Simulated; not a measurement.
# Pb2Pd4Pr4, PBE: a self-consistent calculation at fixed positions

Program: an electronic-structure code (development build), plane waves with its own PAW datasets. The cell is a slab in vacuum. It was generated, and needn't be a real material.

## Input

Lengths are in Å, energies in eV and positions fractional. Keys for the starting density, mixing and convergence are left out.

```yaml
crystal:
  lattice:
    - [7.966969, 0.0, 0.0]
    - [0.014556, 3.83366, 0.0]
    - [0.0, 0.0, 17.999721]
  atoms:
    - { symbol: Pb, position: [0.986038, 0.052735, 0.394644] }
    - { symbol: Pb, position: [0.474747, 0.010487, 0.187449] }
    - { symbol: Pd, position: [0.851138, 0.029437, 0.131181] }
    - { symbol: Pd, position: [0.365283, 0.026887, 0.017472] }
    - { symbol: Pd, position: [0.111521, 0.029649, 0.240989] }
    - { symbol: Pd, position: [0.593997, 0.043633, 0.336256] }
    - { symbol: Pr, position: [0.683032, 0.503547, 0.0408] }
    - { symbol: Pr, position: [0.174267, 0.472473, 0.118315] }
    - { symbol: Pr, position: [0.314078, 0.549707, 0.327359] }
    - { symbol: Pr, position: [0.820966, 0.530421, 0.262404] }
kpoints:
  mp_grid: { grid: [3, 5, 1], shift: [0.0, 0.5, 0.0] }
magnetization:
  spin_polarized: false
scf:
  occupations: { method: fermi_dirac }
  lower_state_search: "off"
hamiltonian:
  pseudopotentials: { kind: paw }
  xc: pbe
basis:
  ecutwfc: 420
```

## Result

- Free energy: -79443.5093 eV per cell, -7944.3509 eV per atom (its zero depends on the PAW datasets)
- Energy extrapolated to zero smearing: -79442.5410 eV per cell
- Valence electrons: 152
- k-points at the start of the run: 8
- Spin: not polarised

Electrons near each atom are the smooth valence density's integral over a sphere (radii in Å: Pb 1.40, Pd 1.40, Pr 1.40). The spheres may overlap, only waves up to 11 Å⁻¹ are summed, and the values aren't ionic charges.

| Atom | Electrons |
|---|---|
| Pb 1 | 12.03 |
| Pb 2 | 12.10 |
| Pd 3 | 17.33 |
| Pd 4 | 17.13 |
| Pd 5 | 17.40 |
| Pd 6 | 17.26 |
| Pr 7 | 10.42 |
| Pr 8 | 10.44 |
| Pr 9 | 10.46 |
| Pr 10 | 10.46 |

Long-wave Fourier components of the smooth valence density, as its integral over the cell times exp(-iG·r), in electrons:

| h k l | d, Å | Re | Im |
|---|---|---|---|
| 0 0 1 | 18.000 | 30.6 | -105 |
| 0 0 2 | 9.000 | -22.6 | -10.2 |
| 1 0 0 | 7.967 | -1.13 | -1.47 |
| 1 0 1 | 7.285 | -8.35 | -10.5 |
| 1 0 -1 | 7.285 | -11.4 | 2.37 |
| 0 0 3 | 6.000 | 23.2 | -10.6 |
| 1 0 2 | 5.965 | -10.5 | -7.58 |
| 1 0 -2 | 5.965 | -12.2 | 4.42 |
| 1 0 3 | 4.793 | -16.5 | -5.26 |
| 1 0 -3 | 4.793 | -32.8 | -2.49 |
| 0 0 4 | 4.500 | -3.24 | -17.3 |
| 2 0 0 | 3.983 | 0.56 | 4.67 |
| 1 0 4 | 3.918 | -5.04 | 1.38 |
| 1 0 -4 | 3.918 | -12.7 | -31.0 |

This state isn't known to be the ground state.
